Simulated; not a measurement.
# NaF2H, PBE: a self-consistent calculation at fixed positions

Program: an electronic-structure code (development build), plane waves with its own PAW datasets. The cell is disordered. It was generated, and needn't be a real material.

## Input

Lengths are in Å, energies in eV and positions fractional. Keys for the starting density, mixing and convergence are left out.

```yaml
crystal:
  lattice:
    - [3.228075, -0.146049, 0.198547]
    - [0.316716, 4.358564, 0.120457]
    - [0.237956, 0.321058, 3.902036]
  atoms:
    - { symbol: Na, position: [0.104954, 0.058775, 0.333666] }
    - { symbol: F, position: [0.718158, 0.586055, 0.148686] }
    - { symbol: F, position: [0.852999, 0.528249, 0.686071] }
    - { symbol: H, position: [0.403922, 0.518187, 0.517425] }
kpoints:
  mp_grid: { grid: [6, 4, 5], shift: [0.0, 0.0, 0.0] }
magnetization:
  spin_polarized: false
scf:
  occupations: { method: fermi_dirac }
  lower_state_search: "off"
hamiltonian:
  pseudopotentials: { kind: paw }
  xc: pbe
basis:
  ecutwfc: 420
```

## Result

- Free energy: -3116.7162 eV per cell, -779.1791 eV per atom (its zero depends on the PAW datasets)
- Energy extrapolated to zero smearing: -3116.7099 eV per cell
- Valence electrons: 24
- k-points at the start of the run: 62
- Spin: not polarised

Electrons near each atom are the smooth valence density's integral over a sphere (radii in Å: Na 1.40, F 0.96, H 0.66). The spheres may overlap, only waves up to 11 Å⁻¹ are summed, and the values aren't ionic charges.

| Atom | Electrons |
|---|---|
| Na 1 | 8.12 |
| F 2 | 6.60 |
| F 3 | 6.60 |
| H 4 | 0.40 |

Long-wave Fourier components of the smooth valence density, as its integral over the cell times exp(-iG·r), in electrons:

| h k l | d, Å | Re | Im |
|---|---|---|---|
| 0 1 0 | 4.343 | -5.46 | 1.80 |
| 0 0 1 | 3.871 | -3.01 | -5.56 |
| 1 0 0 | 3.215 | 7.29 | 5.62 |
| 0 1 1 | 3.063 | -3.97 | -4.14 |
| 0 1 -1 | 2.743 | -2.53 | 8.63 |
| 1 0 1 | 2.626 | -7.04 | 2.78 |
| 1 1 0 | 2.603 | -1.72 | -13.3 |
| 1 -1 0 | 2.564 | 7.35 | -9.50 |
| 1 0 -1 | 2.344 | -0.89 | 4.01 |
| 1 1 1 | 2.341 | -6.44 | -3.43 |
| 0 2 0 | 2.171 | 10.4 | -9.05 |
| 1 -1 1 | 2.164 | -0.94 | -8.51 |
| 1 -1 -1 | 2.112 | -0.02 | 8.90 |
| 1 1 -1 | 2.016 | 3.29 | 5.03 |

This state isn't known to be the ground state.
